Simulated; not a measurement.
# Ni12P4, BLYP +U: a self-consistent calculation at fixed positions

Program: an electronic-structure code (development build), plane waves with its own PAW datasets. The cell is a known structure type with other elements put in, then strained and with its atoms displaced. It was generated, and needn't be a real material.

## Input

Lengths are in Å, energies in eV and positions fractional. Keys for the starting density, mixing and convergence are left out.

```yaml
crystal:
  lattice:
    - [4.782716, -0.04804, -0.176382]
    - [-0.061659, 6.178053, 0.097285]
    - [-0.156441, 0.067228, 4.584997]
  atoms:
    - { symbol: Ni, position: [0.541218, 0.758587, 0.140128] }
    - { symbol: Ni, position: [0.966659, 0.259968, 0.645498] }
    - { symbol: Ni, position: [0.029594, 0.75004, 0.367637] }
    - { symbol: Ni, position: [0.474715, 0.243881, 0.865337] }
    - { symbol: Ni, position: [0.306092, 0.449956, 0.328655] }
    - { symbol: Ni, position: [0.181329, 0.55989, 0.837019] }
    - { symbol: Ni, position: [0.825225, 0.065789, 0.175129] }
    - { symbol: Ni, position: [0.678598, 0.942937, 0.665816] }
    - { symbol: Ni, position: [0.68829, 0.555575, 0.663729] }
    - { symbol: Ni, position: [0.822582, 0.426092, 0.159099] }
    - { symbol: Ni, position: [0.180584, 0.928481, 0.836461] }
    - { symbol: Ni, position: [0.322195, 0.062125, 0.340237] }
    - { symbol: P, position: [0.379518, 0.749178, 0.540942] }
    - { symbol: P, position: [0.127567, 0.248831, 0.05466] }
    - { symbol: P, position: [0.865982, 0.751186, 0.950034] }
    - { symbol: P, position: [0.617543, 0.248215, 0.453952] }
kpoints:
  mp_grid: { grid: [4, 3, 4], shift: [0.5, 0.0, 0.0] }
magnetization:
  spin_polarized: false
scf:
  occupations: { method: fermi_dirac, width: 0.0333 }
  lower_state_search: "off"
hamiltonian:
  pseudopotentials: { kind: paw }
  xc: blyp
  hubbard:
    projectors: all-electron-ortho-atomic
    sites: [{ species: Ni, l: d, u_eff: 5.77 }]
basis:
  ecutwfc: 420
```

## Result

- Free energy: -73174.1270 eV per cell, -4573.3829 eV per atom (its zero depends on the PAW datasets)
- Energy extrapolated to zero smearing: -73174.1245 eV per cell
- Valence electrons: 236
- k-points at the start of the run: 24
- Spin: not polarised

Electrons near each atom are the smooth valence density's integral over a sphere (radii in Å: Ni 1.38, P 1.39). The spheres may overlap, only waves up to 11 Å⁻¹ are summed, and the values aren't ionic charges.

| Atom | Electrons |
|---|---|
| Ni 1 | 19.10 |
| Ni 2 | 19.25 |
| Ni 3 | 19.23 |
| Ni 4 | 18.98 |
| Ni 5 | 19.30 |
| Ni 6 | 19.16 |
| Ni 7 | 19.25 |
| Ni 8 | 19.47 |
| Ni 9 | 19.32 |
| Ni 10 | 19.27 |
| Ni 11 | 19.10 |
| Ni 12 | 19.51 |
| P 13 | 8.17 |
| P 14 | 8.19 |
| P 15 | 8.10 |
| P 16 | 8.15 |

Eigenvalues of the Hubbard occupation matrices (for one spin):

- Ni 1 3d: 0.86 0.89 0.92 0.95 0.96
- Ni 2 3d: 0.87 0.88 0.92 0.95 0.96
- Ni 3 3d: 0.87 0.88 0.92 0.95 0.96
- Ni 4 3d: 0.87 0.89 0.93 0.95 0.95
- Ni 5 3d: 0.85 0.91 0.92 0.94 0.95
- Ni 6 3d: 0.85 0.90 0.92 0.94 0.96
- Ni 7 3d: 0.85 0.90 0.92 0.94 0.95
- Ni 8 3d: 0.85 0.91 0.92 0.94 0.95
- Ni 9 3d: 0.84 0.91 0.92 0.94 0.95
- Ni 10 3d: 0.85 0.89 0.92 0.94 0.95
- Ni 11 3d: 0.84 0.90 0.92 0.94 0.95
- Ni 12 3d: 0.85 0.90 0.92 0.94 0.95

Long-wave Fourier components of the smooth valence density, as its integral over the cell times exp(-iG·r), in electrons:

| h k l | d, Å | Re | Im |
|---|---|---|---|
| 0 1 0 | 6.175 | -0.04 | -0.72 |
| 1 0 0 | 4.773 | 2.04 | 1.39 |
| 0 0 1 | 4.575 | 0.13 | -0.11 |
| 1 -1 0 | 3.811 | -6.73 | 1.51 |
| 1 1 0 | 3.743 | -1.21 | 0.71 |
| 0 1 1 | 3.728 | 3.20 | -2.88 |
| 0 1 -1 | 3.625 | -3.85 | -0.17 |
| 1 0 -1 | 3.425 | -5.15 | 0.54 |
| 1 0 1 | 3.192 | -7.11 | -0.30 |
| 0 2 0 | 3.088 | 15.7 | 2.99 |
| 1 -1 -1 | 3.041 | -10.6 | 2.77 |
| 1 1 -1 | 2.952 | 7.42 | -0.35 |
| 1 1 1 | 2.845 | 8.23 | -0.50 |
| 1 -1 1 | 2.826 | -3.16 | -1.26 |

This state isn't known to be the ground state.
